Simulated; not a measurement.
# Ni2Si4B, r2SCAN: a self-consistent calculation at fixed positions

Program: an electronic-structure code (development build), plane waves with its own PAW datasets. The cell is a crystal's, with a point defect. It was generated, and needn't be a real material.

## Input

Lengths are in Å, energies in eV and positions fractional. Keys for the starting density, mixing and convergence are left out.

```yaml
crystal:
  lattice:
    - [-2.784559, 5.667003, 2.749566]
    - [2.834381, -0.000358, 2.800104]
    - [2.869572, 2.893782, -0.035549]
  atoms:
    - { symbol: Ni, position: [0.979273, 0.994199, 0.022191] }
    - { symbol: Ni, position: [0.475173, 0.496915, 0.008417] }
    - { symbol: Si, position: [0.166832, 0.31769, 0.226329] }
    - { symbol: Si, position: [0.681031, 0.011611, 0.131336] }
    - { symbol: Si, position: [0.352599, 0.094617, 0.737214] }
    - { symbol: Si, position: [0.837639, 0.581705, 0.839865] }
    - { symbol: B, position: [0.757063, 0.293887, 0.527869] }
kpoints:
  mp_grid: { grid: [3, 5, 5], shift: [0.5, 0.0, 0.5] }
magnetization:
  spin_polarized: false
scf:
  occupations: { method: gaussian, width: 0.1634 }
  lower_state_search: "off"
hamiltonian:
  pseudopotentials: { kind: paw }
  xc: r2scan
basis:
  ecutwfc: 500
```

## Result

- Free energy: -14398.6806 eV per cell, -2056.9544 eV per atom (its zero depends on the PAW datasets)
- Energy extrapolated to zero smearing: -14398.6665 eV per cell
- Valence electrons: 55
- k-points at the start of the run: 38
- Spin: not polarised

Electrons near each atom are the smooth valence density's integral over a sphere (radii in Å: Ni 1.38, Si 1.40, B 1.15). The spheres may overlap, only waves up to 11 Å⁻¹ are summed, and the values aren't ionic charges.

| Atom | Electrons |
|---|---|
| Ni 1 | 18.26 |
| Ni 2 | 18.26 |
| Si 3 | 3.68 |
| Si 4 | 4.35 |
| Si 5 | 3.41 |
| Si 6 | 3.89 |
| B 7 | 2.62 |

Long-wave Fourier components of the smooth valence density, as its integral over the cell times exp(-iG·r), in electrons:

| h k l | d, Å | Re | Im |
|---|---|---|---|
| 1 0 0 | 6.464 | 0.15 | 2.37 |
| 1 0 1 | 3.486 | -0.28 | -2.12 |
| 0 1 1 | 3.432 | -0.42 | 0.21 |
| 0 1 0 | 3.403 | 0.34 | -2.90 |
| 0 0 1 | 3.325 | 28.8 | -2.34 |
| 1 -1 0 | 3.271 | 26.7 | 2.58 |
| 1 1 1 | 3.269 | 27.8 | 2.77 |
| 2 0 0 | 3.232 | 23.1 | 8.50 |
| 2 0 1 | 2.863 | 23.8 | 4.82 |
| 1 -1 -1 | 2.839 | 23.9 | 6.63 |
| 1 1 0 | 2.805 | 24.6 | 4.22 |
| 1 0 -1 | 2.613 | 0.16 | 0.67 |
| 2 -1 0 | 2.596 | 0.74 | -2.44 |
| 2 1 1 | 2.581 | -0.42 | -2.10 |

This state isn't known to be the ground state.
